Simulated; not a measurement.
# O8P4H4, r2SCAN: a self-consistent calculation at fixed positions

Program: an electronic-structure code (development build), plane waves with its own PAW datasets. The cell is a known structure type with other elements put in, then strained and with its atoms displaced. It was generated, and needn't be a real material.

## Input

Lengths are in Å, energies in eV and positions fractional. Keys for the starting density, mixing and convergence are left out.

```yaml
crystal:
  lattice:
    - [6.106375, 0.14027, 0.114049]
    - [0.156568, 6.460805, 0.195591]
    - [-2.629371, 0.096753, 4.824816]
  atoms:
    - { symbol: O, position: [0.323613, 0.605498, 0.175874] }
    - { symbol: O, position: [0.679549, 0.113878, 0.325585] }
    - { symbol: O, position: [0.685289, 0.396547, 0.825792] }
    - { symbol: O, position: [0.317656, 0.894033, 0.672642] }
    - { symbol: O, position: [0.173696, 0.385133, 0.776053] }
    - { symbol: O, position: [0.823923, 0.898525, 0.700411] }
    - { symbol: O, position: [0.844958, 0.600669, 0.214031] }
    - { symbol: O, position: [0.171994, 0.097755, 0.292502] }
    - { symbol: P, position: [0.354065, 0.502767, 0.994295] }
    - { symbol: P, position: [0.637559, 0.011109, 0.488515] }
    - { symbol: P, position: [0.651285, 0.490655, 0.996223] }
    - { symbol: P, position: [0.358951, 0.001465, 0.493361] }
    - { symbol: H, position: [0.001552, 0.403925, 0.809898] }
    - { symbol: H, position: [0.000511, 0.899759, 0.700514] }
    - { symbol: H, position: [0.996441, 0.599959, 0.203354] }
    - { symbol: H, position: [0.009, 0.099562, 0.301928] }
kpoints:
  mp_grid: { grid: [4, 3, 4], shift: [0.5, 0.0, 0.5] }
magnetization:
  spin_polarized: false
scf:
  occupations: { method: gaussian, width: 0.1206 }
  lower_state_search: "off"
hamiltonian:
  pseudopotentials: { kind: paw }
  xc: r2scan
basis:
  ecutwfc: 500
```

## Result

- Free energy: -7625.9334 eV per cell, -476.6208 eV per atom (its zero depends on the PAW datasets)
- Energy extrapolated to zero smearing: -7625.9334 eV per cell
- Valence electrons: 72
- k-points at the start of the run: 24
- Spin: not polarised

Electrons near each atom are the smooth valence density's integral over a sphere (radii in Å: O 0.95, P 1.39, H 0.66). The spheres may overlap, only waves up to 11 Å⁻¹ are summed, and the values aren't ionic charges.

| Atom | Electrons |
|---|---|
| O 1 | 6.16 |
| O 2 | 6.29 |
| O 3 | 6.28 |
| O 4 | 6.15 |
| O 5 | 6.00 |
| O 6 | 6.21 |
| O 7 | 6.15 |
| O 8 | 6.35 |
| P 9 | 9.58 |
| P 10 | 10.94 |
| P 11 | 10.00 |
| P 12 | 10.87 |
| H 13 | 0.66 |
| H 14 | 0.76 |
| H 15 | 1.06 |
| H 16 | 0.87 |

Long-wave Fourier components of the smooth valence density, as its integral over the cell times exp(-iG·r), in electrons:

| h k l | d, Å | Re | Im |
|---|---|---|---|
| 0 1 0 | 6.446 | 0.13 | -0.85 |
| 1 0 0 | 5.406 | -4.91 | -0.19 |
| 1 0 -1 | 4.928 | 0.07 | 0.51 |
| 0 0 1 | 4.866 | -1.13 | -0.25 |
| 1 1 0 | 4.295 | 0.82 | -0.18 |
| 1 -1 0 | 4.005 | -1.81 | -0.80 |
| 0 1 1 | 4.004 | -22.2 | -0.07 |
| 1 1 -1 | 3.919 | 7.64 | -0.27 |
| 1 -1 -1 | 3.911 | 8.28 | -1.42 |
| 0 1 -1 | 3.774 | -21.8 | 0.28 |
| 0 2 0 | 3.223 | 17.5 | -0.09 |
| 2 0 -1 | 3.035 | -0.15 | 1.93 |
| 1 0 1 | 2.992 | -0.15 | 0.00 |
| 1 2 0 | 2.859 | -2.95 | 0.13 |

This state isn't known to be the ground state.
